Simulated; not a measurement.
# Y2Au6, r2SCAN: a self-consistent calculation at fixed positions

Program: an electronic-structure code (development build), plane waves with its own PAW datasets. The cell is a known structure type with other elements put in, then strained and with its atoms displaced. It was generated, and needn't be a real material.

## Input

Lengths are in Å, energies in eV and positions fractional. Keys for the starting density, mixing and convergence are left out.

```yaml
crystal:
  lattice:
    - [5.990025, 0.193334, 0.110807]
    - [0.158437, 5.088109, 0.022073]
    - [0.093008, 0.022608, 5.007727]
  atoms:
    - { symbol: "Y", position: [0.997859, 0.987116, 0.654624] }
    - { symbol: "Y", position: [0.498254, 0.50429, 0.346615] }
    - { symbol: Au, position: [0.251889, 0.986, 0.160552] }
    - { symbol: Au, position: [0.740859, 0.008277, 0.165191] }
    - { symbol: Au, position: [0.7522, 0.492014, 0.85227] }
    - { symbol: Au, position: [0.251493, 0.50625, 0.838979] }
    - { symbol: Au, position: [0.991096, 0.495644, 0.356996] }
    - { symbol: Au, position: [0.502374, 0.997379, 0.65709] }
kpoints:
  mp_grid: { grid: [3, 4, 4], shift: [0.0, 0.5, 0.5] }
magnetization:
  spin_polarized: false
scf:
  occupations: { method: fermi_dirac }
  lower_state_search: "off"
hamiltonian:
  pseudopotentials: { kind: paw }
  xc: r2scan
basis:
  ecutwfc: 500
```

## Result

- Free energy: -86706.1707 eV per cell, -10838.2713 eV per atom (its zero depends on the PAW datasets)
- Energy extrapolated to zero smearing: -86706.1167 eV per cell
- Valence electrons: 136
- k-points at the start of the run: 24
- Spin: not polarised

Electrons near each atom are the smooth valence density's integral over a sphere (radii in Å: Y 1.40, Au 1.40). The spheres may overlap, only waves up to 11 Å⁻¹ are summed, and the values aren't ionic charges.

| Atom | Electrons |
|---|---|
| Y 1 | 8.94 |
| Y 2 | 8.96 |
| Au 3 | 17.95 |
| Au 4 | 17.97 |
| Au 5 | 17.96 |
| Au 6 | 17.95 |
| Au 7 | 17.95 |
| Au 8 | 17.95 |

Long-wave Fourier components of the smooth valence density, as its integral over the cell times exp(-iG·r), in electrons:

| h k l | d, Å | Re | Im |
|---|---|---|---|
| 1 0 0 | 5.978 | -1.11 | 1.18 |
| 0 1 0 | 5.080 | -0.07 | 1.11 |
| 0 0 1 | 5.005 | 6.61 | -0.08 |
| 1 1 0 | 3.998 | -12.6 | -0.64 |
| 1 0 1 | 3.909 | -0.23 | -10.9 |
| 1 0 -1 | 3.770 | -2.54 | 10.8 |
| 1 -1 0 | 3.756 | -18.8 | -0.15 |
| 0 1 1 | 3.578 | -0.47 | -13.2 |
| 0 1 -1 | 3.553 | 0.05 | 12.9 |
| 1 1 1 | 3.171 | 7.58 | -1.29 |
| 1 1 -1 | 3.079 | 10.7 | -0.19 |
| 1 -1 1 | 3.030 | 5.48 | -0.41 |
| 2 0 0 | 2.989 | -13.0 | 0.69 |
| 1 -1 -1 | 2.979 | 6.51 | -1.60 |

This state isn't known to be the ground state.
